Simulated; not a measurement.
# LaFeGe3, PBEsol: a self-consistent calculation at fixed positions

Program: an electronic-structure code (development build), plane waves with its own PAW datasets. The cell is strained, with displaced atoms. It was generated, and needn't be a real material.

## Input

Lengths are in Å, energies in eV and positions fractional. Keys for the starting density, mixing and convergence are left out.

```yaml
crystal:
  lattice:
    - [0.015419, 4.328344, 0.009812]
    - [4.240202, 0.015419, -0.010731]
    - [2.140067, 2.160676, -4.812806]
  atoms:
    - { symbol: La, position: [0.003467, 0.989908, 0.008732] }
    - { symbol: Fe, position: [0.631958, 0.661245, 0.666807] }
    - { symbol: Ge, position: [0.425102, 0.438484, 0.132747] }
    - { symbol: Ge, position: [0.777127, 0.269818, 0.501662] }
    - { symbol: Ge, position: [0.256291, 0.772853, 0.465462] }
kpoints:
  mp_grid: { grid: [5, 5, 4], shift: [0.5, 0.5, 0.0] }
magnetization:
  spin_polarized: false
scf:
  occupations: { method: fermi_dirac, width: 0.0462 }
  lower_state_search: "off"
hamiltonian:
  pseudopotentials: { kind: paw }
  xc: pbesol
basis:
  ecutwfc: 420
```

## Result

- Free energy: -23373.2689 eV per cell, -4674.6538 eV per atom (its zero depends on the PAW datasets)
- Energy extrapolated to zero smearing: -23373.2597 eV per cell
- Valence electrons: 69
- k-points at the start of the run: 51
- Spin: not polarised

Electrons near each atom are the smooth valence density's integral over a sphere (radii in Å: La 1.40, Fe 1.40, Ge 1.40). The spheres may overlap, only waves up to 11 Å⁻¹ are summed, and the values aren't ionic charges.

| Atom | Electrons |
|---|---|
| La 1 | 8.34 |
| Fe 2 | 16.32 |
| Ge 3 | 13.23 |
| Ge 4 | 13.25 |
| Ge 5 | 13.20 |

Long-wave Fourier components of the smooth valence density, as its integral over the cell times exp(-iG·r), in electrons:

| h k l | d, Å | Re | Im |
|---|---|---|---|
| 0 0 1 | 4.812 | -15.3 | 0.50 |
| 1 0 0 | 3.954 | -11.4 | 4.42 |
| 1 0 1 | 3.941 | -12.3 | -9.09 |
| 0 1 1 | 3.888 | -7.98 | -6.83 |
| 0 1 0 | 3.873 | -11.1 | 7.31 |
| 1 1 1 | 3.040 | 6.00 | 5.69 |
| 1 -1 0 | 3.018 | 5.66 | 2.01 |
| 1 0 -1 | 2.583 | 11.6 | -6.33 |
| 1 0 2 | 2.572 | 14.8 | 10.6 |
| 1 1 2 | 2.571 | 18.5 | 0.27 |
| 1 1 0 | 2.570 | 22.9 | -7.38 |
| 1 -1 -1 | 2.565 | 22.3 | -4.16 |
| 0 1 2 | 2.565 | 6.95 | 8.36 |
| 0 1 -1 | 2.552 | 8.04 | -7.01 |

This state isn't known to be the ground state.
